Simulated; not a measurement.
# C4K2Ni2, B3LYP: a self-consistent calculation at fixed positions

Program: an electronic-structure code (development build), plane waves with its own PAW datasets. The cell is a known structure type with other elements put in, at an estimated volume. It was generated, and needn't be a real material.

## Input

Lengths are in Å, energies in eV and positions fractional. Keys for the starting density, mixing and convergence are left out.

```yaml
crystal:
  lattice:
    - [4.816844, 0.0, 0.0]
    - [0.0, 4.816844, 0.0]
    - [0.0, 0.0, 7.463764]
  atoms:
    - { symbol: C, position: [0.1223, 0.5, 0.5] }
    - { symbol: C, position: [0.5, 0.1223, 0.0] }
    - { symbol: C, position: [0.8777, 0.5, 0.5] }
    - { symbol: C, position: [0.5, 0.8777, 0.0] }
    - { symbol: K, position: [0.0, 0.0, 0.25] }
    - { symbol: K, position: [0.0, 0.0, 0.75] }
    - { symbol: Ni, position: [0.5, 0.5, 0.0] }
    - { symbol: Ni, position: [0.5, 0.5, 0.5] }
kpoints:
  mp_grid: { grid: [2, 2, 1], shift: [0, 0, 0] }
magnetization:
  spin_polarized: false
scf:
  occupations: { method: fermi_dirac }
hamiltonian:
  pseudopotentials: { kind: paw }
  xc: b3lyp
basis:
  ecutwfc: 420
```

## Result

The hybrid ran on the mesh above. Its free energy and density were then corrected to a 4×4×3 mesh, by adding the change that a BLYP run showed between the two meshes.

- Free energy: -15784.0452 eV per cell, -1973.0057 eV per atom (its zero depends on the PAW datasets)
- Valence electrons: 70
- k-points at the start of the run: 3
- Spin: not polarised

Electrons near each atom are the smooth valence density's integral over a sphere (radii in Å: C 1.06, K 1.40, Ni 1.38). The spheres may overlap, only waves up to 11 Å⁻¹ are summed, and the values aren't ionic charges.

| Atom | Electrons |
|---|---|
| C 1 | 4.55 |
| C 2 | 4.55 |
| C 3 | 4.55 |
| C 4 | 4.55 |
| K 5 | 7.85 |
| K 6 | 7.85 |
| Ni 7 | 17.99 |
| Ni 8 | 17.99 |

Long-wave Fourier components of the smooth valence density, as its integral over the cell times exp(-iG·r), in electrons:

| h k l | d, Å | Re | Im |
|---|---|---|---|
| 0 1 0 | 4.817 | -20.3 | 0.00 |
| 1 0 0 | 4.817 | -20.3 | 0.00 |
| 0 1 1 | 4.047 | 10.5 | 0.00 |
| 0 1 -1 | 4.047 | 10.5 | 0.00 |
| 1 0 1 | 4.047 | -10.5 | 0.00 |
| 1 0 -1 | 4.047 | -10.5 | 0.00 |
| 0 0 2 | 3.732 | 29.1 | 0.00 |
| 1 1 0 | 3.406 | 32.3 | 0.00 |
| 1 -1 0 | 3.406 | 32.3 | 0.00 |
| 0 1 2 | 2.950 | -38.2 | 0.00 |
| 0 1 -2 | 2.950 | -38.2 | 0.00 |
| 1 0 2 | 2.950 | -38.2 | 0.00 |
| 1 0 -2 | 2.950 | -38.2 | 0.00 |
| 1 1 2 | 2.516 | 10.8 | 0.00 |

A later search on this cell and these settings reached a state 47 meV per atom lower, so the state above isn't the ground state.
